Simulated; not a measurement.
# Co6W2, PBE: a self-consistent calculation at fixed positions

Program: an electronic-structure code (development build), plane waves with its own PAW datasets. The cell matches entry 1524836 of the Crystallography Open Database, at 0.999 times its volume per atom.

## Input

Lengths are in Å, energies in eV and positions fractional. Keys for the starting density, mixing and convergence are left out.

```yaml
crystal:
  lattice:
    - [2.558934, 4.432204, 0.0]
    - [-2.558934, 4.432204, 0.0]
    - [0.0, 0.0, 4.118284]
  atoms:
    - { symbol: Co, position: [0.833, 0.833, 0.25], spin: 3, spin_axis: [1.0, 0.0, 0.0] }
    - { symbol: Co, position: [0.167, 0.666, 0.75], spin: 3, spin_axis: [-0.5, 0.86602, 0.0] }
    - { symbol: Co, position: [0.334, 0.833, 0.25], spin: 3, spin_axis: [-0.49999, -0.86603, 0.0] }
    - { symbol: Co, position: [0.167, 0.167, 0.75], spin: 3, spin_axis: [1.0, 1.0e-05, 0.0] }
    - { symbol: Co, position: [0.833, 0.334, 0.25], spin: 3, spin_axis: [-0.50002, 0.86602, 0.0] }
    - { symbol: Co, position: [0.666, 0.167, 0.75], spin: 3, spin_axis: [-0.49998, -0.86604, 0.0] }
    - { symbol: W, position: [0.3333, 0.3334, 0.25], spin: 1, spin_axis: [1.0, 3.0e-05, 0.0] }
    - { symbol: W, position: [0.6666, 0.6667, 0.75], spin: 1, spin_axis: [-0.50003, 0.86601, 0.0] }
kpoints:
  mp_grid: { grid: [4, 4, 5], shift: [0.0, 0.0, 0.5] }
magnetization:
  noncollinear: true
  spin_orbit: false
scf:
  occupations: { method: fermi_dirac }
hamiltonian:
  pseudopotentials: { kind: paw }
  xc: pbe
basis:
  ecutwfc: 420
```

## Result

- Free energy: -51527.2805 eV per cell, -6440.9101 eV per atom (its zero depends on the PAW datasets)
- Energy extrapolated to zero smearing: -51527.1707 eV per cell
- Valence electrons: 130
- k-points at the start of the run: 30
- Spin: spinor wavefunctions
- Total spin moment of the cell: about (-0.8, -1.3, 0.0) μB

Electrons near each atom are the smooth valence density's integral over a sphere (radii in Å: Co 1.39, W 1.40). The spheres may overlap, only waves up to 11 Å⁻¹ are summed, and the values aren't ionic charges. The spin moments are the program's own, under a smooth weight round each atom that overlaps its neighbours', so an atom can show some of a neighbour's spin and they needn't add up to the total.

| Atom | Electrons | Spin moment (x, y, z), μB |
|---|---|---|
| Co 1 | 17.25 | -0.15, -0.26, 0.00 |
| Co 2 | 17.25 | -0.15, -0.26, 0.00 |
| Co 3 | 17.25 | -0.15, -0.26, 0.00 |
| Co 4 | 17.25 | -0.15, -0.26, 0.00 |
| Co 5 | 17.25 | -0.15, -0.26, 0.00 |
| Co 6 | 17.25 | -0.15, -0.26, 0.00 |
| W 7 | 12.75 | 0.05, 0.09, 0.00 |
| W 8 | 12.75 | 0.05, 0.09, 0.00 |

Long-wave Fourier components of the smooth valence density, as its integral over the cell times exp(-iG·r), in electrons:

| h k l | d, Å | Re | Im |
|---|---|---|---|
| 1 1 0 | 4.432 | 4.26 | 0.00 |
| 0 1 0 | 4.432 | 4.26 | 0.00 |
| 1 0 0 | 4.432 | 4.26 | 0.00 |
| 1 1 1 | 3.017 | -9.32 | 0.00 |
| 1 1 -1 | 3.017 | 9.32 | 0.00 |
| 0 1 1 | 3.017 | 9.32 | 0.00 |
| 0 1 -1 | 3.017 | -9.32 | 0.00 |
| 1 0 1 | 3.017 | 9.32 | 0.00 |
| 1 0 -1 | 3.017 | -9.32 | 0.00 |
| 1 2 0 | 2.559 | -11.1 | 0.00 |
| 2 1 0 | 2.559 | -11.1 | 0.00 |
| 1 -1 0 | 2.559 | -11.1 | 0.01 |
| 2 2 0 | 2.216 | -35.8 | 0.00 |
| 0 2 0 | 2.216 | -35.8 | 0.00 |

This state isn't known to be the ground state.
